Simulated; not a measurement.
# Cu4Ag4S4, PBE: a self-consistent calculation at fixed positions

Program: an electronic-structure code (development build), plane waves with its own PAW datasets. The cell is strained, with displaced atoms. It was generated, and needn't be a real material.

## Input

Lengths are in Å, energies in eV and positions fractional. Keys for the starting density, mixing and convergence are left out.

```yaml
crystal:
  lattice:
    - [4.051525, 0.003886, -0.003776]
    - [0.006329, 6.587446, 0.000787]
    - [-0.007398, 0.000947, 7.92649]
  atoms:
    - { symbol: Cu, position: [0.001525, 0.582505, 0.727887] }
    - { symbol: Cu, position: [0.018866, 0.430301, 0.244342] }
    - { symbol: Cu, position: [0.454146, 0.048638, 0.735486] }
    - { symbol: Cu, position: [0.519686, 0.957397, 0.253396] }
    - { symbol: Ag, position: [0.016946, 0.919939, 0.50528] }
    - { symbol: Ag, position: [0.982554, 0.028325, 0.006747] }
    - { symbol: Ag, position: [0.470994, 0.422261, 0.986909] }
    - { symbol: Ag, position: [0.512078, 0.558402, 0.46673] }
    - { symbol: S, position: [0.997478, 0.197327, 0.717354] }
    - { symbol: S, position: [0.992311, 0.788416, 0.21467] }
    - { symbol: S, position: [0.501483, 0.728707, 0.747616] }
    - { symbol: S, position: [0.488259, 0.278422, 0.27381] }
kpoints:
  mp_grid: { grid: [5, 3, 3], shift: [0.0, 0.0, 0.5] }
magnetization:
  spin_polarized: false
scf:
  occupations: { method: fermi_dirac }
  lower_state_search: "off"
hamiltonian:
  pseudopotentials: { kind: paw }
  xc: pbe
basis:
  ecutwfc: 420
```

## Result

- Free energy: -60471.5551 eV per cell, -5039.2963 eV per atom (its zero depends on the PAW datasets)
- Energy extrapolated to zero smearing: -60471.5507 eV per cell
- Valence electrons: 176
- k-points at the start of the run: 23
- Spin: not polarised

Electrons near each atom are the smooth valence density's integral over a sphere (radii in Å: Cu 1.40, Ag 1.40, S 1.32). The spheres may overlap, only waves up to 11 Å⁻¹ are summed, and the values aren't ionic charges.

| Atom | Electrons |
|---|---|
| Cu 1 | 18.62 |
| Cu 2 | 18.72 |
| Cu 3 | 19.00 |
| Cu 4 | 18.85 |
| Ag 5 | 18.07 |
| Ag 6 | 18.13 |
| Ag 7 | 17.96 |
| Ag 8 | 18.05 |
| S 9 | 5.51 |
| S 10 | 5.55 |
| S 11 | 5.57 |
| S 12 | 5.64 |

Long-wave Fourier components of the smooth valence density, as the integral over the cell of the density times exp(-iG·r), in electrons:

| h k l | d, Å | Re | Im |
|---|---|---|---|
| 0 0 1 | 7.926 | -4.38 | -2.55 |
| 0 1 0 | 6.587 | 4.61 | 4.13 |
| 0 1 1 | 5.067 | -2.92 | -19.7 |
| 0 1 -1 | 5.066 | 6.96 | -25.4 |
| 1 0 0 | 4.051 | 0.83 | -6.24 |
| 0 0 2 | 3.963 | -19.9 | -3.74 |
| 1 0 -1 | 3.610 | -4.45 | -2.37 |
| 1 0 1 | 3.605 | 5.64 | 2.02 |
| 1 1 0 | 3.454 | -6.33 | 8.19 |
| 1 -1 0 | 3.448 | 0.60 | -6.24 |
| 0 1 2 | 3.396 | -0.36 | -5.50 |
| 0 1 -2 | 3.396 | -2.40 | 9.09 |
| 0 2 0 | 3.294 | 69.2 | 6.25 |
| 1 1 -1 | 3.168 | 8.00 | 7.26 |

This state isn't known to be the ground state.
